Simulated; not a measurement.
# Li4Ga4Tl8, PBE: a self-consistent calculation at fixed positions

Program: an electronic-structure code (development build), plane waves with its own PAW datasets. The cell is a known structure type with other elements put in, then strained and with its atoms displaced. It was generated, and needn't be a real material.

## Input

Lengths are in Å, energies in eV and positions fractional. Keys for the starting density, mixing and convergence are left out.

```yaml
crystal:
  lattice:
    - [6.785046, -0.118435, 0.07833]
    - [-0.143016, 8.4288, -0.025187]
    - [0.074953, -0.019959, 6.870192]
  atoms:
    - { symbol: Li, position: [0.421443, 0.144868, 0.106717] }
    - { symbol: Li, position: [0.59771, 0.860598, 0.641959] }
    - { symbol: Li, position: [0.104924, 0.614372, 0.654451] }
    - { symbol: Li, position: [0.930343, 0.333388, 0.139435] }
    - { symbol: Ga, position: [0.088344, 0.122492, 0.595389] }
    - { symbol: Ga, position: [0.915856, 0.888008, 0.119053] }
    - { symbol: Ga, position: [0.42288, 0.631969, 0.1157] }
    - { symbol: Ga, position: [0.561704, 0.376246, 0.592576] }
    - { symbol: Tl, position: [0.089107, 0.635374, 0.015719] }
    - { symbol: Tl, position: [0.900106, 0.363958, 0.531006] }
    - { symbol: Tl, position: [0.403409, 0.138495, 0.515143] }
    - { symbol: Tl, position: [0.583125, 0.875889, 0.996155] }
    - { symbol: Tl, position: [0.022328, 0.125302, 0.006967] }
    - { symbol: Tl, position: [0.911814, 0.885576, 0.468584] }
    - { symbol: Tl, position: [0.433423, 0.624041, 0.527354] }
    - { symbol: Tl, position: [0.576453, 0.408795, 0.00273] }
kpoints:
  mp_grid: { grid: [3, 2, 3], shift: [0.0, 0.5, 0.0] }
magnetization:
  spin_polarized: false
scf:
  occupations: { method: fermi_dirac }
  lower_state_search: "off"
hamiltonian:
  pseudopotentials: { kind: paw }
  xc: pbe
basis:
  ecutwfc: 420
```

## Result

- Free energy: -107490.7982 eV per cell, -6718.1749 eV per atom (its zero depends on the PAW datasets)
- Energy extrapolated to zero smearing: -107490.6585 eV per cell
- Valence electrons: 168
- k-points at the start of the run: 9
- Spin: not polarised

Electrons near each atom are the smooth valence density's integral over a sphere (radii in Å: Li 1.40, Ga 1.40, Tl 1.40). The spheres may overlap, only waves up to 11 Å⁻¹ are summed, and the values aren't ionic charges.

| Atom | Electrons |
|---|---|
| Li 1 | 2.68 |
| Li 2 | 3.07 |
| Li 3 | 2.91 |
| Li 4 | 3.26 |
| Ga 5 | 12.52 |
| Ga 6 | 12.64 |
| Ga 7 | 12.47 |
| Ga 8 | 12.62 |
| Tl 9 | 11.47 |
| Tl 10 | 11.50 |
| Tl 11 | 11.66 |
| Tl 12 | 11.52 |
| Tl 13 | 11.56 |
| Tl 14 | 11.50 |
| Tl 15 | 11.48 |
| Tl 16 | 11.44 |

Long-wave Fourier components of the smooth valence density, as its integral over the cell times exp(-iG·r), in electrons:

| h k l | d, Å | Re | Im |
|---|---|---|---|
| 0 1 0 | 8.425 | 0.51 | -0.21 |
| 0 0 1 | 6.869 | -0.99 | -0.72 |
| 1 0 0 | 6.781 | -1.08 | 3.29 |
| 1 -1 0 | 5.373 | 28.4 | 6.55 |
| 0 1 -1 | 5.338 | -16.5 | 27.4 |
| 0 1 1 | 5.310 | 16.3 | 19.9 |
| 1 1 0 | 5.196 | 29.0 | -0.65 |
| 1 0 1 | 4.880 | 4.21 | -1.41 |
| 1 0 -1 | 4.773 | 0.04 | 7.34 |
| 1 -1 1 | 4.276 | 1.61 | 10.6 |
| 0 2 0 | 4.213 | 0.64 | -1.00 |
| 1 -1 -1 | 4.190 | -10.4 | 18.0 |
| 1 1 1 | 4.172 | 12.4 | 6.22 |
| 1 1 -1 | 4.117 | -7.48 | 12.8 |

This state isn't known to be the ground state.
